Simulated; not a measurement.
# As4I2Cl2, a composed functional: a self-consistent calculation at fixed positions

Program: an electronic-structure code (development build), plane waves with its own PAW datasets. The cell is a known structure type with other elements put in, at an estimated volume. It was generated, and needn't be a real material.

## Input

Lengths are in Å, energies in eV and positions fractional. Keys for the starting density, mixing and convergence are left out.

```yaml
crystal:
  lattice:
    - [4.414302, 0.0, 0.0]
    - [0.0, 7.524049, 0.0]
    - [0.0, -2.579184, 7.191874]
  atoms:
    - { symbol: As, position: [0.02037, 0.76842, 0.25537] }
    - { symbol: As, position: [0.52121, 0.76797, 0.75364] }
    - { symbol: As, position: [0.02121, 0.23203, 0.74636] }
    - { symbol: As, position: [0.52037, 0.23158, 0.24463] }
    - { symbol: I, position: [0.52013, 0.50073, 0.00034] }
    - { symbol: I, position: [0.02013, 0.49927, 0.49966] }
    - { symbol: Cl, position: [0.02162, 0.99945, 0.99954] }
    - { symbol: Cl, position: [0.52162, 0.00055, 0.50046] }
kpoints:
  mp_grid: { grid: [2, 2, 2], shift: [0, 0, 0] }
magnetization:
  spin_polarized: false
scf:
  occupations: { method: fermi_dirac }
hamiltonian:
  pseudopotentials: { kind: paw }
  xc: { preset: r2scan0, exx: 0.224 }
basis:
  ecutwfc: 500
```

## Result

The hybrid ran on the mesh above. Its free energy and density were then corrected to a 4×3×3 mesh, by adding the change that an r2SCAN run showed between the two meshes.

- Free energy: -36670.2354 eV per cell, -4583.7794 eV per atom (its zero depends on the PAW datasets)
- Valence electrons: 108
- k-points at the start of the run: 8
- Spin: not polarised

Electrons near each atom are the smooth valence density's integral over a sphere (radii in Å: As 1.40, I 1.40, Cl 1.28). The spheres may overlap, only waves up to 11 Å⁻¹ are summed, and the values aren't ionic charges.

| Atom | Electrons |
|---|---|
| As 1 | 13.46 |
| As 2 | 13.46 |
| As 3 | 13.46 |
| As 4 | 13.46 |
| I 5 | 14.87 |
| I 6 | 14.87 |
| Cl 7 | 6.04 |
| Cl 8 | 6.04 |

Long-wave Fourier components of the smooth valence density, as its integral over the cell times exp(-iG·r), in electrons:

| h k l | d, Å | Re | Im |
|---|---|---|---|
| 0 0 1 | 7.192 | 0.00 | -0.03 |
| 0 1 0 | 7.082 | -11.7 | 0.00 |
| 0 1 -1 | 6.200 | 0.00 | -0.13 |
| 0 1 1 | 4.363 | 0.00 | -0.09 |
| 1 0 1 | 3.762 | -15.8 | 1.95 |
| 1 0 -1 | 3.762 | -15.8 | 1.95 |
| 0 1 -2 | 3.759 | -17.3 | 0.00 |
| 1 1 0 | 3.746 | -0.13 | -0.05 |
| 1 -1 0 | 3.746 | 0.13 | 0.05 |
| 0 2 -1 | 3.712 | 0.00 | -0.12 |
| 1 1 -1 | 3.596 | -12.3 | 1.66 |
| 1 -1 1 | 3.596 | -12.3 | 1.66 |
| 0 0 2 | 3.596 | -12.4 | 0.00 |
| 0 2 0 | 3.541 | -11.4 | 0.00 |

This state isn't known to be the ground state.
